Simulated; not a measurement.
# Er4Zn4P6, PBE: a self-consistent calculation at fixed positions

Program: an electronic-structure code (development build), plane waves with its own PAW datasets. The cell is a known structure type with other elements put in, then strained and with its atoms displaced. It was generated, and needn't be a real material.

## Input

Lengths are in Å, energies in eV and positions fractional. Keys for the starting density, mixing and convergence are left out.

```yaml
crystal:
  lattice:
    - [0.000457, 3.967567, -0.001909]
    - [7.519047, -1.982917, 0.004636]
    - [-0.962713, 1.987977, -8.964437]
  atoms:
    - { symbol: Er, position: [0.255794, 0.885658, 0.309242] }
    - { symbol: Er, position: [0.761081, 0.113266, 0.672745] }
    - { symbol: Er, position: [0.396903, 0.725716, 0.946955] }
    - { symbol: Er, position: [0.597196, 0.284219, 0.054162] }
    - { symbol: Zn, position: [0.067056, 0.77174, 0.665885] }
    - { symbol: Zn, position: [0.999224, 0.25201, 0.297956] }
    - { symbol: Zn, position: [0.393271, 0.474107, 0.645015] }
    - { symbol: Zn, position: [0.569113, 0.548062, 0.363069] }
    - { symbol: P, position: [0.065617, 0.047627, 0.898411] }
    - { symbol: P, position: [0.903917, 0.965135, 0.124867] }
    - { symbol: P, position: [0.112556, 0.505535, 0.183506] }
    - { symbol: P, position: [0.881937, 0.482291, 0.789468] }
    - { symbol: P, position: [0.407779, 0.242377, 0.481544] }
    - { symbol: P, position: [0.613894, 0.750118, 0.554822] }
kpoints:
  mp_grid: { grid: [5, 3, 2], shift: [0.0, 0.0, 0.0] }
magnetization:
  spin_polarized: false
scf:
  occupations: { method: fermi_dirac }
  lower_state_search: "off"
hamiltonian:
  pseudopotentials: { kind: paw }
  xc: pbe
basis:
  ecutwfc: 420
```

## Result

- Free energy: -66164.9660 eV per cell, -4726.0690 eV per atom (its zero depends on the PAW datasets)
- Energy extrapolated to zero smearing: -66163.8965 eV per cell
- Valence electrons: 166
- k-points at the start of the run: 16
- Spin: not polarised

Electrons near each atom are the smooth valence density's integral over a sphere (radii in Å: Er 1.40, Zn 1.40, P 1.39). The spheres may overlap, only waves up to 11 Å⁻¹ are summed, and the values aren't ionic charges.

| Atom | Electrons |
|---|---|
| Er 1 | 20.08 |
| Er 2 | 20.09 |
| Er 3 | 20.01 |
| Er 4 | 20.09 |
| Zn 5 | 11.64 |
| Zn 6 | 11.45 |
| Zn 7 | 11.91 |
| Zn 8 | 11.51 |
| P 9 | 4.67 |
| P 10 | 4.78 |
| P 11 | 4.74 |
| P 12 | 4.75 |
| P 13 | 4.73 |
| P 14 | 5.03 |

Long-wave Fourier components of the smooth valence density, as its integral over the cell times exp(-iG·r), in electrons:

| h k l | d, Å | Re | Im |
|---|---|---|---|
| 0 0 1 | 8.963 | -0.61 | -1.02 |
| 0 1 0 | 7.476 | 2.75 | 1.03 |
| 0 1 -1 | 6.070 | 1.72 | -1.72 |
| 0 1 1 | 5.460 | -8.36 | -1.92 |
| 0 0 2 | 4.481 | -11.0 | -8.00 |
| 0 1 -2 | 4.040 | 11.0 | 2.61 |
| 1 -1 1 | 3.772 | -32.6 | -2.79 |
| 1 0 0 | 3.771 | -19.7 | -5.38 |
| 0 2 0 | 3.738 | -23.3 | 2.21 |
| 1 0 1 | 3.730 | -28.6 | 0.91 |
| 1 -1 0 | 3.728 | -16.8 | 4.66 |
| 0 1 2 | 3.674 | -36.0 | -0.81 |
| 0 2 -1 | 3.590 | -49.2 | 2.19 |
| 0 2 1 | 3.325 | 1.03 | 4.92 |

This state isn't known to be the ground state.
